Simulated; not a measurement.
# I2H2O2Mg6Ge3Cr2, PBE: a self-consistent calculation at fixed positions

Program: an electronic-structure code (development build), plane waves with its own PAW datasets. The cell is a stack of two films. It was generated, and needn't be a real material.

## Input

Lengths are in Å, energies in eV and positions fractional. Keys for the starting density, mixing and convergence are left out.

```yaml
crystal:
  lattice:
    - [7.875246, 0.03178, 0.091353]
    - [0.018425, 4.640573, -0.045575]
    - [0.102707, -0.088378, 8.952379]
  atoms:
    - { symbol: I, position: [0.175704, 0.727995, 0.096854] }
    - { symbol: I, position: [0.890836, 0.227305, 0.083745] }
    - { symbol: H, position: [0.754772, 0.761211, 0.11269] }
    - { symbol: H, position: [0.346227, 0.228793, 0.091696] }
    - { symbol: O, position: [0.524108, 0.979278, 0.243132] }
    - { symbol: O, position: [0.556515, 0.520202, 0.269762] }
    - { symbol: Mg, position: [0.815735, 0.197224, 0.546265] }
    - { symbol: Mg, position: [0.284128, 0.198319, 0.912231] }
    - { symbol: Mg, position: [0.087426, 0.169758, 0.440869] }
    - { symbol: Ge, position: [0.67941, 0.689609, 0.64636] }
    - { symbol: Ge, position: [0.164194, 0.710255, 0.783355] }
    - { symbol: Ge, position: [0.245282, 0.722323, 0.416382] }
    - { symbol: Cr, position: [0.394559, 0.196316, 0.61287] }
    - { symbol: Cr, position: [0.863108, 0.203489, 0.811883] }
    - { symbol: Mg, position: [0.528858, 0.717444, 0.83075] }
    - { symbol: Mg, position: [0.023646, 0.720674, 0.600091] }
    - { symbol: Mg, position: [0.588546, 0.728833, 0.44352] }
kpoints:
  mp_grid: { grid: [3, 4, 2], shift: [0.0, 0.5, 0.5] }
magnetization:
  spin_polarized: false
scf:
  occupations: { method: fermi_dirac }
  lower_state_search: "off"
hamiltonian:
  pseudopotentials: { kind: paw }
  xc: pbe
basis:
  ecutwfc: 420
```

## Result

- Free energy: -47351.2270 eV per cell, -2785.3663 eV per atom (its zero depends on the PAW datasets)
- Energy extrapolated to zero smearing: -47350.8660 eV per cell
- Valence electrons: 178
- k-points at the start of the run: 12
- Spin: not polarised

Electrons near each atom are the smooth valence density's integral over a sphere (radii in Å: I 1.40, H 0.66, O 0.95, Mg 1.40, Ge 1.40, Cr 1.40). The spheres may overlap, only waves up to 11 Å⁻¹ are summed, and the values aren't ionic charges.

| Atom | Electrons |
|---|---|
| I 1 | 15.08 |
| I 2 | 15.06 |
| H 3 | 0.44 |
| H 4 | 0.59 |
| O 5 | 5.25 |
| O 6 | 5.37 |
| Mg 7 | 9.28 |
| Mg 8 | 9.15 |
| Mg 9 | 9.19 |
| Ge 10 | 13.48 |
| Ge 11 | 13.06 |
| Ge 12 | 12.88 |
| Cr 13 | 12.80 |
| Cr 14 | 13.06 |
| Mg 15 | 9.27 |
| Mg 16 | 9.72 |
| Mg 17 | 10.05 |

Long-wave Fourier components of the smooth valence density, as its integral over the cell times exp(-iG·r), in electrons:

| h k l | d, Å | Re | Im |
|---|---|---|---|
| 0 0 1 | 8.949 | -15.8 | 22.7 |
| 1 0 0 | 7.873 | 8.81 | -11.9 |
| 1 0 1 | 5.981 | 6.75 | -2.91 |
| 1 0 -1 | 5.845 | 20.3 | -7.44 |
| 0 1 0 | 4.640 | 3.18 | 14.7 |
| 0 0 2 | 4.475 | 7.67 | -11.7 |
| 0 1 -1 | 4.153 | 0.37 | -12.5 |
| 0 1 1 | 4.086 | 0.93 | -14.2 |
| 1 1 0 | 4.012 | 25.5 | -16.3 |
| 1 -1 0 | 3.983 | -16.1 | 15.2 |
| 2 0 0 | 3.937 | -9.91 | -9.74 |
| 1 0 2 | 3.930 | 30.1 | -17.6 |
| 1 0 -2 | 3.852 | -1.16 | 2.64 |
| 1 -1 1 | 3.678 | -8.41 | 13.7 |

This state isn't known to be the ground state.
